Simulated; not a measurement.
# Te4Li8, PBE: a self-consistent calculation at fixed positions

Program: an electronic-structure code (development build), plane waves with its own PAW datasets. The cell is a slab in vacuum. It was generated, and needn't be a real material.

## Input

Lengths are in Å, energies in eV and positions fractional. Keys for the starting density, mixing and convergence are left out.

```yaml
crystal:
  lattice:
    - [4.627691, 0.0, 0.0]
    - [-2.282079, -4.008931, 0.0]
    - [0.0, 0.0, 29.86090374]
  atoms:
    - { symbol: Te, position: [0.77378, 0.139125, 0.31028508] }
    - { symbol: Te, position: [0.470894, 0.523558, 0.43777907] }
    - { symbol: Te, position: [0.132113, 0.835828, 0.56398055] }
    - { symbol: Te, position: [0.853296, 0.141946, 0.68439116] }
    - { symbol: Li, position: [0.531769, 0.506084, 0.33380685] }
    - { symbol: Li, position: [0.124655, 0.81074, 0.47067312] }
    - { symbol: Li, position: [0.79019, 0.138351, 0.59397959] }
    - { symbol: Li, position: [0.56247, 0.568827, 0.71534686] }
    - { symbol: Li, position: [0.132629, 0.80355, 0.28465314] }
    - { symbol: Li, position: [0.865881, 0.199271, 0.40752532] }
    - { symbol: Li, position: [0.473493, 0.478453, 0.53348073] }
    - { symbol: Li, position: [0.149277, 0.856423, 0.65911236] }
kpoints:
  mp_grid: { grid: [5, 5, 1], shift: [0.5, 0.5, 0.0] }
magnetization:
  spin_polarized: false
scf:
  occupations: { method: methfessel_paxton, width: 0.0411 }
  lower_state_search: "off"
hamiltonian:
  pseudopotentials: { kind: paw }
  xc: pbe
efield:
  axis: 3
  dipole_correction: true
basis:
  ecutwfc: 420
```

## Result

- Free energy: -29568.6272 eV per cell, -2464.0523 eV per atom (its zero depends on the PAW datasets)
- Energy extrapolated to zero smearing: -29568.6272 eV per cell
- Valence electrons: 88
- k-points at the start of the run: 13
- Spin: not polarised

Electrons near each atom are the smooth valence density's integral over a sphere (radii in Å: Te 1.40, Li 1.40). The spheres may overlap, only waves up to 11 Å⁻¹ are summed, and the values aren't ionic charges.

| Atom | Electrons |
|---|---|
| Te 1 | 14.25 |
| Te 2 | 14.23 |
| Te 3 | 14.24 |
| Te 4 | 14.26 |
| Li 5 | 2.69 |
| Li 6 | 2.63 |
| Li 7 | 2.67 |
| Li 8 | 2.59 |
| Li 9 | 2.56 |
| Li 10 | 2.62 |
| Li 11 | 2.62 |
| Li 12 | 2.75 |

Long-wave Fourier components of the smooth valence density, as its integral over the cell times exp(-iG·r), in electrons:

| h k l | d, Å | Re | Im |
|---|---|---|---|
| 0 0 1 | 29.861 | -56.8 | -0.01 |
| 0 0 2 | 14.931 | -0.28 | -1.27 |
| 0 0 3 | 9.954 | 22.2 | 2.13 |
| 0 0 4 | 7.465 | -0.47 | -0.36 |
| 0 0 5 | 5.972 | -18.5 | -2.62 |
| 0 0 6 | 4.977 | 0.61 | 3.10 |
| 0 0 7 | 4.266 | 34.7 | -0.28 |
| 1 0 0 | 4.022 | 5.24 | 9.96 |
| 0 1 0 | 4.009 | 8.15 | -3.75 |
| 1 -1 0 | 3.994 | -1.28 | 10.3 |
| 1 0 1 | 3.986 | 3.16 | 12.4 |
| 1 0 -1 | 3.986 | -4.50 | -9.25 |
| 0 1 1 | 3.973 | -3.71 | 2.75 |
| 0 1 -1 | 3.973 | 2.95 | -10.9 |

This state isn't known to be the ground state.
